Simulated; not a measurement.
# H8Ru2Mg4, PBE: a self-consistent calculation at fixed positions

Program: an electronic-structure code (development build), plane waves with its own PAW datasets. The cell is strained, with displaced atoms. It was generated, and needn't be a real material.

## Input

Lengths are in Å, energies in eV and positions fractional. Keys for the starting density, mixing and convergence are left out.

```yaml
crystal:
  lattice:
    - [3.33737, 4.069588, -0.102578]
    - [3.432221, -4.148585, -0.050228]
    - [0.105217, 0.030022, -4.749385]
  atoms:
    - { symbol: H, position: [0.291517, 0.729635, 0.508369] }
    - { symbol: H, position: [0.717626, 0.272483, 0.033125] }
    - { symbol: H, position: [0.741711, 0.289053, 0.477161] }
    - { symbol: H, position: [0.270685, 0.733863, 0.969268] }
    - { symbol: Ru, position: [0.14123, 0.87166, 0.751311] }
    - { symbol: Ru, position: [0.856293, 0.146423, 0.257081] }
    - { symbol: H, position: [0.873627, 0.646375, 0.76146] }
    - { symbol: H, position: [0.124907, 0.364989, 0.243121] }
    - { symbol: H, position: [0.657333, 0.870398, 0.265309] }
    - { symbol: H, position: [0.358638, 0.127581, 0.760643] }
    - { symbol: Mg, position: [0.650071, 0.926684, 0.746949] }
    - { symbol: Mg, position: [0.37301, 0.063966, 0.255547] }
    - { symbol: Mg, position: [0.905683, 0.62936, 0.246838] }
    - { symbol: Mg, position: [0.053045, 0.348702, 0.756031] }
kpoints:
  mp_grid: { grid: [4, 4, 4], shift: [0.0, 0.0, 0.0] }
magnetization:
  spin_polarized: false
scf:
  occupations: { method: fermi_dirac }
  lower_state_search: "off"
hamiltonian:
  pseudopotentials: { kind: paw }
  xc: pbe
basis:
  ecutwfc: 420
```

## Result

- Free energy: -19582.9303 eV per cell, -1398.7807 eV per atom (its zero depends on the PAW datasets)
- Energy extrapolated to zero smearing: -19582.9295 eV per cell
- Valence electrons: 80
- k-points at the start of the run: 36
- Spin: not polarised

Electrons near each atom are the smooth valence density's integral over a sphere (radii in Å: H 0.66, Ru 1.40, Mg 1.40). The spheres may overlap, only waves up to 11 Å⁻¹ are summed, and the values aren't ionic charges.

| Atom | Electrons |
|---|---|
| H 1 | 0.71 |
| H 2 | 0.79 |
| H 3 | 0.83 |
| H 4 | 0.79 |
| Ru 5 | 15.88 |
| Ru 6 | 16.05 |
| H 7 | 0.73 |
| H 8 | 0.72 |
| H 9 | 0.75 |
| H 10 | 0.75 |
| Mg 11 | 9.24 |
| Mg 12 | 9.25 |
| Mg 13 | 9.18 |
| Mg 14 | 9.19 |

Long-wave Fourier components of the smooth valence density, as its integral over the cell times exp(-iG·r), in electrons:

| h k l | d, Å | Re | Im |
|---|---|---|---|
| 0 1 0 | 5.283 | 22.1 | -1.25 |
| 1 0 0 | 5.162 | 20.8 | 2.98 |
| 0 0 1 | 4.745 | -0.41 | -0.08 |
| 1 -1 0 | 4.108 | -15.2 | -0.10 |
| 0 1 1 | 3.578 | -13.0 | 1.99 |
| 1 0 1 | 3.571 | 13.7 | 1.29 |
| 0 1 -1 | 3.485 | 11.0 | -1.38 |
| 1 0 -1 | 3.421 | -12.2 | -2.28 |
| 1 1 0 | 3.382 | -5.49 | -3.25 |
| 1 -1 1 | 3.127 | -5.47 | 1.36 |
| 1 -1 -1 | 3.085 | 5.81 | -2.49 |
| 1 1 1 | 2.814 | -0.10 | 1.40 |
| 1 1 -1 | 2.697 | -0.65 | -1.14 |
| 0 2 0 | 2.642 | 0.85 | 0.68 |

This state isn't known to be the ground state.
